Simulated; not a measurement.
# Bi4Se4Te2, r2SCAN: a self-consistent calculation at fixed positions

Program: an electronic-structure code (development build), plane waves with its own PAW datasets. The cell is strained, with displaced atoms. It was generated, and needn't be a real material.

## Input

Lengths are in Å, energies in eV and positions fractional. Keys for the starting density, mixing and convergence are left out.

```yaml
crystal:
  lattice:
    - [6.564104, 3.878068, 0.00375]
    - [-2.141562, 3.797574, 0.043195]
    - [2.142242, 1.382058, 9.728578]
  atoms:
    - { symbol: Bi, position: [0.085625, 0.476073, 0.214222] }
    - { symbol: Bi, position: [0.62244, 0.987763, 0.201742] }
    - { symbol: Bi, position: [0.412167, 0.037948, 0.813212] }
    - { symbol: Bi, position: [0.903683, 0.520666, 0.803591] }
    - { symbol: Se, position: [0.300595, 0.56842, 0.618842] }
    - { symbol: Se, position: [0.83235, 0.010783, 0.625935] }
    - { symbol: Se, position: [0.195578, 0.034518, 0.413011] }
    - { symbol: Se, position: [0.701719, 0.493069, 0.369453] }
    - { symbol: Te, position: [0.979233, 0.93228, 0.009785] }
    - { symbol: Te, position: [0.484447, 0.541793, 0.998827] }
kpoints:
  mp_grid: { grid: [3, 4, 2], shift: [0.0, 0.5, 0.0] }
magnetization:
  spin_polarized: false
scf:
  occupations: { method: fermi_dirac, width: 0.0787 }
  lower_state_search: "off"
hamiltonian:
  pseudopotentials: { kind: paw }
  xc: r2scan
basis:
  ecutwfc: 500
```

## Result

- Free energy: -85547.4255 eV per cell, -8554.7425 eV per atom (its zero depends on the PAW datasets)
- Energy extrapolated to zero smearing: -85547.4229 eV per cell
- Valence electrons: 156
- k-points at the start of the run: 12
- Spin: not polarised

Electrons near each atom are the smooth valence density's integral over a sphere (radii in Å: Bi 1.40, Se 1.40, Te 1.40). The spheres may overlap, only waves up to 11 Å⁻¹ are summed, and the values aren't ionic charges.

| Atom | Electrons |
|---|---|
| Bi 1 | 12.59 |
| Bi 2 | 12.64 |
| Bi 3 | 12.62 |
| Bi 4 | 12.63 |
| Se 5 | 14.74 |
| Se 6 | 14.78 |
| Se 7 | 14.73 |
| Se 8 | 14.84 |
| Te 9 | 14.18 |
| Te 10 | 14.15 |

Long-wave Fourier components of the smooth valence density, as its integral over the cell times exp(-iG·r), in electrons:

| h k l | d, Å | Re | Im |
|---|---|---|---|
| 0 0 1 | 9.726 | 1.53 | 0.48 |
| 1 0 0 | 7.374 | 4.64 | 2.36 |
| 1 0 1 | 6.758 | 0.91 | 4.67 |
| 1 0 -1 | 5.268 | -8.47 | 4.99 |
| 0 0 2 | 4.863 | -4.57 | 0.84 |
| 1 0 2 | 4.635 | -0.94 | -14.2 |
| 0 1 0 | 4.358 | 0.06 | 7.42 |
| 0 1 1 | 4.008 | -6.06 | 9.61 |
| 0 1 -1 | 3.947 | 2.50 | 3.57 |
| 2 0 1 | 3.780 | -2.97 | 8.23 |
| 1 1 0 | 3.776 | 7.41 | 1.99 |
| 1 -1 0 | 3.728 | 7.11 | 1.67 |
| 1 1 1 | 3.709 | -16.8 | 13.9 |
| 2 0 0 | 3.687 | -1.83 | 7.58 |

This state isn't known to be the ground state.
